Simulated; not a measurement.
# B2Rh4Ce2, a composed functional: a self-consistent calculation at fixed positions

Program: an electronic-structure code (development build), plane waves with its own PAW datasets. The cell is a known structure type with other elements put in, then strained and with its atoms displaced. It was generated, and needn't be a real material.

## Input

Lengths are in Å, energies in eV and positions fractional. Keys for the starting density, mixing and convergence are left out.

```yaml
crystal:
  lattice:
    - [3.859666, 0.003646, -0.003531]
    - [1.921835, -8.535659, 0.028589]
    - [0.003554, 0.013928, -3.885042]
  atoms:
    - { symbol: B, position: [0.432798, 0.328932, 0.788078] }
    - { symbol: B, position: [0.791216, 0.620395, 0.228031] }
    - { symbol: Rh, position: [0.762719, 0.500935, 0.763377] }
    - { symbol: Rh, position: [0.215245, 0.503878, 0.211042] }
    - { symbol: Ce, position: [0.076308, 0.804362, 0.730425] }
    - { symbol: Ce, position: [0.925354, 0.198373, 0.219633] }
    - { symbol: Rh, position: [0.409917, 0.081547, 0.736566] }
    - { symbol: Rh, position: [0.603152, 0.921093, 0.255192] }
kpoints:
  mp_grid: { grid: [5, 2, 5], shift: [0.5, 0.5, 0.0] }
magnetization:
  spin_polarized: false
scf:
  occupations: { method: fermi_dirac }
  lower_state_search: "off"
hamiltonian:
  pseudopotentials: { kind: paw }
  xc:
    exchange: { pbe: { weight: 1.0, kappa: 0.629, mu: 0.1369 } }
    correlation: { pbe: { weight: 1.0, beta: 0.059 } }
basis:
  ecutwfc: 420
```

## Result

- Free energy: -38655.2711 eV per cell, -4831.9089 eV per atom (its zero depends on the PAW datasets)
- Energy extrapolated to zero smearing: -38655.1185 eV per cell
- Valence electrons: 98
- k-points at the start of the run: 25
- Spin: not polarised

Electrons near each atom are the smooth valence density's integral over a sphere (radii in Å: B 1.15, Rh 1.40, Ce 1.40). The spheres may overlap, only waves up to 11 Å⁻¹ are summed, and the values aren't ionic charges.

| Atom | Electrons |
|---|---|
| B 1 | 2.70 |
| B 2 | 3.45 |
| Rh 3 | 16.52 |
| Rh 4 | 16.78 |
| Ce 5 | 9.47 |
| Ce 6 | 9.48 |
| Rh 7 | 16.71 |
| Rh 8 | 16.63 |

Long-wave Fourier components of the smooth valence density, as its integral over the cell times exp(-iG·r), in electrons:

| h k l | d, Å | Re | Im |
|---|---|---|---|
| 0 1 0 | 8.537 | -0.39 | -0.34 |
| 0 2 0 | 4.269 | 28.6 | -1.22 |
| 0 0 1 | 3.885 | 3.85 | 0.32 |
| 1 0 0 | 3.766 | -6.76 | 2.11 |
| 1 1 0 | 3.763 | -20.8 | 1.80 |
| 0 1 -1 | 3.546 | -9.04 | -1.66 |
| 0 1 1 | 3.527 | -1.84 | -1.46 |
| 1 -1 0 | 3.197 | -13.1 | -2.19 |
| 1 2 0 | 3.192 | -19.3 | 0.30 |
| 0 2 -1 | 2.883 | -7.30 | 0.29 |
| 0 2 1 | 2.863 | 12.0 | -1.16 |
| 0 3 0 | 2.846 | -24.2 | 2.22 |
| 1 0 1 | 2.709 | -1.34 | -3.72 |
| 1 1 1 | 2.703 | 14.9 | 2.98 |

This state isn't known to be the ground state.
